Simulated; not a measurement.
# Sc6Sn2B2, a composed functional: a self-consistent calculation at fixed positions

Program: an electronic-structure code (development build), plane waves with its own PAW datasets. The cell is strained, with displaced atoms. It was generated, and needn't be a real material.

## Input

Lengths are in Å, energies in eV and positions fractional. Keys for the starting density, mixing and convergence are left out.

```yaml
crystal:
  lattice:
    - [4.571091, -0.055983, -4.642768]
    - [-0.047876, 4.672356, 0.008107]
    - [4.697276, -0.039769, 4.768953]
  atoms:
    - { symbol: Sc, position: [0.251201, 0.492986, 0.751304] }
    - { symbol: Sc, position: [0.75762, 0.497221, 0.261917] }
    - { symbol: Sc, position: [0.989456, 0.001639, 0.489223] }
    - { symbol: Sc, position: [0.509124, 0.0158, 0.999705] }
    - { symbol: Sc, position: [0.236564, 0.472416, 0.255238] }
    - { symbol: Sc, position: [0.751822, 0.507069, 0.740385] }
    - { symbol: Sn, position: [0.99142, 0.005126, 0.999614] }
    - { symbol: Sn, position: [0.527289, 0.008299, 0.500191] }
    - { symbol: B, position: [0.976422, 0.506014, 0.484539] }
    - { symbol: B, position: [0.503308, 0.505833, 0.995833] }
kpoints:
  mp_grid: { grid: [3, 4, 3], shift: [0.5, 0.0, 0.5] }
magnetization:
  spin_polarized: false
scf:
  occupations: { method: fermi_dirac }
  lower_state_search: "off"
hamiltonian:
  pseudopotentials: { kind: paw }
  xc: { exchange: { pbe: 0.61, rpbe: 0.39 }, correlation: pbesol }
basis:
  ecutwfc: 420
```

## Result

- Free energy: -25239.5375 eV per cell, -2523.9538 eV per atom (its zero depends on the PAW datasets)
- Energy extrapolated to zero smearing: -25239.4880 eV per cell
- Valence electrons: 100
- k-points at the start of the run: 19
- Spin: not polarised

Electrons near each atom are the smooth valence density's integral over a sphere (radii in Å: Sc 1.40, Sn 1.40, B 1.15). The spheres may overlap, only waves up to 11 Å⁻¹ are summed, and the values aren't ionic charges.

| Atom | Electrons |
|---|---|
| Sc 1 | 9.53 |
| Sc 2 | 9.78 |
| Sc 3 | 9.63 |
| Sc 4 | 9.58 |
| Sc 5 | 9.55 |
| Sc 6 | 9.63 |
| Sn 7 | 12.31 |
| Sn 8 | 12.33 |
| B 9 | 3.07 |
| B 10 | 2.86 |

Long-wave Fourier components of the smooth valence density, as its integral over the cell times exp(-iG·r), in electrons:

| h k l | d, Å | Re | Im |
|---|---|---|---|
| 0 0 1 | 6.693 | -1.50 | -0.78 |
| 1 0 0 | 6.514 | 1.43 | 4.45 |
| 1 0 -1 | 4.705 | -0.03 | -0.64 |
| 0 1 0 | 4.672 | 0.28 | -3.29 |
| 1 0 1 | 4.632 | 0.16 | -4.60 |
| 0 1 -1 | 3.853 | 2.65 | -0.05 |
| 1 -1 0 | 3.828 | 0.86 | 1.86 |
| 0 1 1 | 3.809 | -0.24 | -0.87 |
| 1 1 0 | 3.766 | -2.52 | 3.34 |
| 0 0 2 | 3.346 | 7.93 | 2.25 |
| 1 -1 1 | 3.324 | 7.72 | 0.23 |
| 1 -1 -1 | 3.321 | 7.75 | -0.18 |
| 1 1 -1 | 3.308 | 7.98 | -1.30 |
| 2 0 0 | 3.257 | 7.02 | -1.64 |

This state isn't known to be the ground state.
